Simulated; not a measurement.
# Na2Te, r2SCAN: a self-consistent calculation at fixed positions

Program: an electronic-structure code (development build), plane waves with its own PAW datasets. The cell matches entry 9009066 of the Crystallography Open Database, at 1.007 times its volume per atom.

## Input

Lengths are in Å, energies in eV and positions fractional. Keys for the starting density, mixing and convergence are left out.

```yaml
crystal:
  lattice:
    - [0.0, 3.66589893, 3.66589893]
    - [3.66589893, 0.0, 3.66589893]
    - [3.66589893, 3.66589893, 0.0]
  atoms:
    - { symbol: Na, position: [0.25, 0.25, 0.25] }
    - { symbol: Na, position: [0.75, 0.75, 0.75] }
    - { symbol: Te, position: [0.0, 0.0, 0.0] }
kpoints:
  mp_grid: { grid: [4, 4, 4], shift: [0.0, 0.0, 0.0] }
magnetization:
  spin_polarized: false
scf:
  occupations: { method: fermi_dirac, width: 0.0179 }
  lower_state_search: "off"
hamiltonian:
  pseudopotentials: { kind: paw }
  xc: r2scan
basis:
  ecutwfc: 500
```

## Result

- Free energy: -9975.4272 eV per cell, -3325.1424 eV per atom (its zero depends on the PAW datasets)
- Energy extrapolated to zero smearing: -9975.4272 eV per cell
- Valence electrons: 34
- k-points at the start of the run: 8
- Spin: not polarised

Electrons near each atom are the smooth valence density's integral over a sphere (radii in Å: Na 1.40, Te 1.40). The spheres may overlap, only waves up to 11 Å⁻¹ are summed, and the values aren't ionic charges.

| Atom | Electrons |
|---|---|
| Na 1 | 8.22 |
| Na 2 | 8.22 |
| Te 3 | 14.20 |

Long-wave Fourier components of the smooth valence density, as its integral over the cell times exp(-iG·r), in electrons:

| h k l | d, Å | Re | Im |
|---|---|---|---|
| 0 1 0 | 4.233 | 12.1 | 0.00 |
| 1 0 0 | 4.233 | 12.1 | 0.00 |
| 0 0 1 | 4.233 | 12.1 | 0.00 |
| 1 1 1 | 4.233 | 12.1 | 0.00 |
| 1 1 0 | 3.666 | -3.21 | 0.00 |
| 0 1 1 | 3.666 | -3.21 | 0.00 |
| 1 0 1 | 3.666 | -3.21 | 0.00 |
| 1 -1 0 | 2.592 | 20.6 | 0.00 |
| 0 1 -1 | 2.592 | 20.6 | 0.00 |
| 1 0 -1 | 2.592 | 20.6 | 0.00 |
| 1 2 1 | 2.592 | 20.6 | 0.00 |
| 2 1 1 | 2.592 | 20.6 | 0.00 |
| 1 1 2 | 2.592 | 20.6 | 0.00 |
| 1 -1 1 | 2.211 | 6.69 | 0.00 |

This state isn't known to be the ground state.
